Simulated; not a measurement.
# Co2Sb2S2, HSE06: a self-consistent calculation at fixed positions

Program: an electronic-structure code (development build), plane waves with its own PAW datasets. The cell is strained, with displaced atoms. It was generated, and needn't be a real material.

## Input

Lengths are in Å, energies in eV and positions fractional. Keys for the starting density, mixing and convergence are left out.

```yaml
crystal:
  lattice:
    - [5.027203, 0.026642, -0.003147]
    - [0.031994, 5.901561, -0.015854]
    - [-0.00233, -0.009775, 3.671537]
  atoms:
    - { symbol: Co, position: [0.304442, 0.975919, 0.993215], spin: 3.0 }
    - { symbol: Co, position: [0.71082, 0.493512, 0.501753], spin: 3.0 }
    - { symbol: Sb, position: [0.047611, 0.369263, 0.029032] }
    - { symbol: Sb, position: [0.94518, 0.858106, 0.527638] }
    - { symbol: S, position: [0.467474, 0.63505, 0.963921] }
    - { symbol: S, position: [0.50555, 0.138438, 0.458209] }
kpoints:
  mp_grid: { grid: [4, 3, 5], shift: [0, 0, 0] }
magnetization:
  spin_polarized: true
scf:
  occupations: { method: fermi_dirac }
hamiltonian:
  pseudopotentials: { kind: paw }
  xc: hse06
basis:
  ecutwfc: 420
```

## Result

- Free energy: -25032.0423 eV per cell, -4172.0070 eV per atom (its zero depends on the PAW datasets)
- Energy extrapolated to zero smearing: -25032.0249 eV per cell
- Valence electrons: 76
- k-points at the start of the run: 31
- Spin: collinear
- Total spin moment of the cell: about 2.5 μB

Electrons near each atom are the smooth valence density's integral over a sphere (radii in Å: Co 1.39, Sb 1.40, S 1.32). The spheres may overlap, only waves up to 11 Å⁻¹ are summed, and the values aren't ionic charges. The spin moments are the program's own, from other spheres that don't overlap.

| Atom | Electrons | Spin moment, μB |
|---|---|---|
| Co 1 | 16.90 | 1.98 |
| Co 2 | 16.97 | 1.11 |
| Sb 3 | 13.08 | -0.13 |
| Sb 4 | 13.09 | -0.10 |
| S 5 | 5.51 | -0.01 |
| S 6 | 5.44 | 0.05 |

Long-wave Fourier components of the smooth valence density, as its integral over the cell times exp(-iG·r), in electrons:

| h k l | d, Å | Re | Im |
|---|---|---|---|
| 0 1 0 | 5.901 | -1.01 | 2.21 |
| 1 0 0 | 5.027 | 5.24 | 0.27 |
| 1 1 0 | 3.847 | -3.70 | -21.9 |
| 1 -1 0 | 3.807 | 0.03 | -21.6 |
| 0 0 1 | 3.671 | -0.13 | 0.53 |
| 0 1 -1 | 3.125 | 13.8 | -8.66 |
| 0 1 1 | 3.110 | 6.82 | -5.42 |
| 1 0 -1 | 2.967 | -0.56 | -29.8 |
| 1 0 1 | 2.963 | -1.41 | -30.2 |
| 0 2 0 | 2.951 | 21.2 | 16.9 |
| 1 1 -1 | 2.662 | -11.3 | -16.6 |
| 1 1 1 | 2.650 | -12.6 | -11.8 |
| 1 -1 1 | 2.646 | -13.8 | 17.6 |
| 1 -1 -1 | 2.639 | -17.4 | 13.2 |

This state isn't known to be the ground state. A hybrid can settle in a wrong state on a partly filled d or f shell, so these values are doubtful.
